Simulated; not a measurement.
# F6CrHg, PBE with spin-orbit coupling: a self-consistent calculation at fixed positions

Program: an electronic-structure code (development build), plane waves with its own PAW datasets. The cell matches entry 1525284 of the Crystallography Open Database, at 0.990 times its volume per atom.

## Input

Lengths are in Å, energies in eV and positions fractional. Keys for the starting density, mixing and convergence are left out.

```yaml
crystal:
  lattice:
    - [5.110735, 0.0, 0.0]
    - [-2.555368, 4.426028, 0.0]
    - [0.0, -2.950682, 4.738991]
  atoms:
    - { symbol: F, position: [0.2385, 0.857, 0.7855] }
    - { symbol: F, position: [0.9285, 0.167, 0.7855] }
    - { symbol: F, position: [0.6185, 0.547, 0.7855] }
    - { symbol: F, position: [0.7615, 0.143, 0.2145] }
    - { symbol: F, position: [0.0715, 0.833, 0.2145] }
    - { symbol: F, position: [0.3815, 0.453, 0.2145] }
    - { symbol: Cr, position: [0.0, 0.0, 0.0], spin: 3, spin_axis: [0.0, -0.52856, 0.8489] }
    - { symbol: Hg, position: [0.5, 0.0, 0.5] }
kpoints:
  mp_grid: { grid: [4, 5, 4], shift: [0.0, 0.0, 0.0] }
magnetization:
  noncollinear: true
  spin_orbit: true
scf:
  occupations: { method: fermi_dirac }
hamiltonian:
  pseudopotentials: { kind: paw_fr }
  xc: pbe
basis:
  ecutwfc: 420
```

## Result

- Free energy: -22081.6254 eV per cell, -2760.2032 eV per atom (its zero depends on the PAW datasets)
- Energy extrapolated to zero smearing: -22081.5456 eV per cell
- Valence electrons: 76
- k-points at the start of the run: 42
- Spin: spinor wavefunctions
- Total spin moment of the cell: about (0.0, -1.1, 1.7) μB

Electrons near each atom are the smooth valence density's integral over a sphere (radii in Å: F 0.96, Cr 1.40, Hg 1.40). The spheres may overlap, only waves up to 11 Å⁻¹ are summed, and the values aren't ionic charges. The spin moments are the program's own, under a smooth weight round each atom that overlaps its neighbours', so an atom can show some of a neighbour's spin and they needn't add up to the total.

| Atom | Electrons | Spin moment (x, y, z), μB |
|---|---|---|
| F 1 | 6.69 | 0.00, -0.06, 0.10 |
| F 2 | 6.69 | 0.00, -0.06, 0.10 |
| F 3 | 6.69 | 0.00, -0.06, 0.10 |
| F 4 | 6.69 | 0.00, -0.06, 0.10 |
| F 5 | 6.69 | 0.00, -0.06, 0.10 |
| F 6 | 6.69 | 0.00, -0.06, 0.10 |
| Cr 7 | 14.49 | 0.00, -0.98, 1.57 |
| Hg 8 | 18.43 | 0.00, 0.01, -0.02 |

Long-wave Fourier components of the smooth valence density, as its integral over the cell times exp(-iG·r), in electrons:

| h k l | d, Å | Re | Im |
|---|---|---|---|
| 0 0 1 | 4.739 | 3.71 | 0.00 |
| 1 -1 0 | 4.226 | -1.55 | 0.00 |
| 0 1 -1 | 4.226 | -1.55 | 0.00 |
| 1 0 0 | 4.226 | -1.55 | 0.00 |
| 0 1 0 | 3.757 | 26.6 | 0.00 |
| 1 -1 1 | 3.757 | 26.6 | 0.00 |
| 1 0 -1 | 3.757 | 26.6 | 0.00 |
| 1 -1 -1 | 2.771 | 19.7 | 0.00 |
| 1 0 1 | 2.771 | 19.7 | 0.00 |
| 0 1 -2 | 2.771 | 19.7 | 0.00 |
| 1 -2 1 | 2.555 | 4.53 | 0.00 |
| 1 1 -1 | 2.555 | 4.53 | 0.00 |
| 2 -1 0 | 2.555 | 4.53 | 0.00 |
| 0 1 1 | 2.392 | -3.89 | 0.00 |

This state isn't known to be the ground state.
